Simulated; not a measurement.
# Np2Sb2, PBE +U: a self-consistent calculation at fixed positions

Program: an electronic-structure code (development build), plane waves with its own PAW datasets. The cell matches entry 1538581 of the Crystallography Open Database, at 1.009 times its volume per atom.

## Input

Lengths are in Å, energies in eV and positions fractional. Keys for the starting density, mixing and convergence are left out.

```yaml
crystal:
  lattice:
    - [0.0, 6.27344503, 6.27344503]
    - [3.13672252, 0.0, 3.13672252]
    - [3.13672252, 3.13672252, 0.0]
  atoms:
    - { symbol: Np, position: [0.0, 0.0, 0.0], spin: 3.0 }
    - { symbol: Np, position: [0.5, 0.0, 0.0], spin: 3.0 }
    - { symbol: Sb, position: [0.25, 0.5, 0.5] }
    - { symbol: Sb, position: [0.75, 0.5, 0.5] }
kpoints:
  mp_grid: { grid: [3, 5, 5], shift: [0.0, 0.0, 0.0] }
magnetization:
  spin_polarized: true
scf:
  occupations: { method: fermi_dirac }
hamiltonian:
  pseudopotentials: { kind: paw }
  xc: pbe
  hubbard:
    projectors: all-electron-ortho-atomic
    sites: [{ species: Np, l: f, u_eff: 4.94 }]
basis:
  ecutwfc: 420
```

## Result

- Free energy: -42098.0375 eV per cell, -10524.5094 eV per atom (its zero depends on the PAW datasets)
- Energy extrapolated to zero smearing: -42098.0254 eV per cell
- Valence electrons: 60
- k-points at the start of the run: 38 (the crystal's symmetry wasn't imposed)
- Spin: collinear
- Total spin moment of the cell: about 8.0 μB

Electrons near each atom are the smooth valence density's integral over a sphere (radii in Å: Np 1.40, Sb 1.40). The spheres may overlap, only waves up to 11 Å⁻¹ are summed, and the values aren't ionic charges. The spin moments are the program's own, from other spheres that don't overlap.

| Atom | Electrons | Spin moment, μB |
|---|---|---|
| Np 1 | 12.04 | 3.82 |
| Np 2 | 12.04 | 3.82 |
| Sb 3 | 13.35 | -0.10 |
| Sb 4 | 13.35 | -0.10 |

Long-wave Fourier components of the smooth valence density, as the integral over the cell of the density times exp(-iG·r), in electrons:

| h k l | d, Å | Re | Im |
|---|---|---|---|
| 0 0 1 | 3.622 | -4.16 | 0.00 |
| 0 1 0 | 3.622 | -4.16 | 0.00 |
| 2 1 1 | 3.622 | -4.16 | 0.00 |
| 2 0 0 | 3.622 | -4.18 | 0.00 |
| 0 1 1 | 3.137 | 32.4 | 0.00 |
| 2 0 1 | 3.137 | 32.3 | 0.00 |
| 2 1 0 | 3.137 | 32.4 | 0.00 |
| 2 1 2 | 2.218 | 20.9 | 0.00 |
| 0 1 -1 | 2.218 | 20.9 | 0.00 |
| 2 2 1 | 2.218 | 20.9 | 0.00 |
| 2 -1 0 | 2.218 | 20.9 | 0.00 |
| 2 0 -1 | 2.218 | 20.9 | 0.00 |
| 4 1 1 | 2.218 | 20.9 | 0.00 |
| 2 2 2 | 1.891 | -5.65 | 0.00 |

This state isn't known to be the ground state. An open f shell has many self-consistent states, and a run often ends in a higher one.
